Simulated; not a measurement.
# PtIn2, a composed functional: a self-consistent calculation at fixed positions

Program: an electronic-structure code (development build), plane waves with its own PAW datasets. The cell is a known structure type with other elements put in, at an estimated volume. It was generated, and needn't be a real material.

## Input

Lengths are in Å, energies in eV and positions fractional. Keys for the starting density, mixing and convergence are left out.

```yaml
crystal:
  lattice:
    - [1.87754, 3.251994, 0.0]
    - [-1.87754, 3.251994, 0.0]
    - [0.0, 0.0, 5.104734]
  atoms:
    - { symbol: Pt, position: [0.0, 0.0, 0.0] }
    - { symbol: In, position: [0.3333, 0.3334, 0.25] }
    - { symbol: In, position: [0.6667, 0.6666, 0.75] }
kpoints:
  mp_grid: { grid: [4, 4, 2], shift: [0, 0, 0] }
magnetization:
  spin_polarized: false
scf:
  occupations: { method: cold, width: 0.2699 }
hamiltonian:
  pseudopotentials: { kind: paw }
  xc: { preset: r2scan0, exx: 0.384 }
basis:
  ecutwfc: 500
```

## Result

The hybrid ran on the mesh above. Its free energy and density were then corrected to a 6×6×4 mesh, by adding the change that an r2SCAN run showed between the two meshes.

- Free energy: -23754.3848 eV per cell, -7918.1283 eV per atom (its zero depends on the PAW datasets)
- Valence electrons: 44
- k-points at the start of the run: 14
- Spin: not polarised

Electrons near each atom are the smooth valence density's integral over a sphere (radii in Å: Pt 1.40, In 1.40). The spheres may overlap, only waves up to 11 Å⁻¹ are summed, and the values aren't ionic charges.

| Atom | Electrons |
|---|---|
| Pt 1 | 17.58 |
| In 2 | 11.70 |
| In 3 | 11.70 |

Long-wave Fourier components of the smooth valence density, as its integral over the cell times exp(-iG·r), in electrons:

| h k l | d, Å | Re | Im |
|---|---|---|---|
| 0 0 1 | 5.105 | 15.1 | 0.00 |
| 0 1 0 | 3.252 | 3.71 | 0.00 |
| 1 0 0 | 3.252 | 3.74 | 0.00 |
| 1 1 0 | 3.252 | 3.74 | 0.00 |
| 0 1 1 | 2.743 | -2.05 | 0.00 |
| 0 1 -1 | 2.743 | 22.0 | 0.00 |
| 1 0 1 | 2.743 | -2.03 | 0.00 |
| 1 0 -1 | 2.743 | 22.0 | 0.00 |
| 1 1 1 | 2.743 | 22.0 | 0.00 |
| 1 1 -1 | 2.743 | -2.03 | 0.00 |
| 0 0 2 | 2.552 | -3.73 | 0.00 |
| 0 1 2 | 2.008 | 11.2 | 0.00 |
| 0 1 -2 | 2.008 | 11.3 | 0.00 |
| 1 0 2 | 2.008 | 11.2 | 0.00 |

This state isn't known to be the ground state.
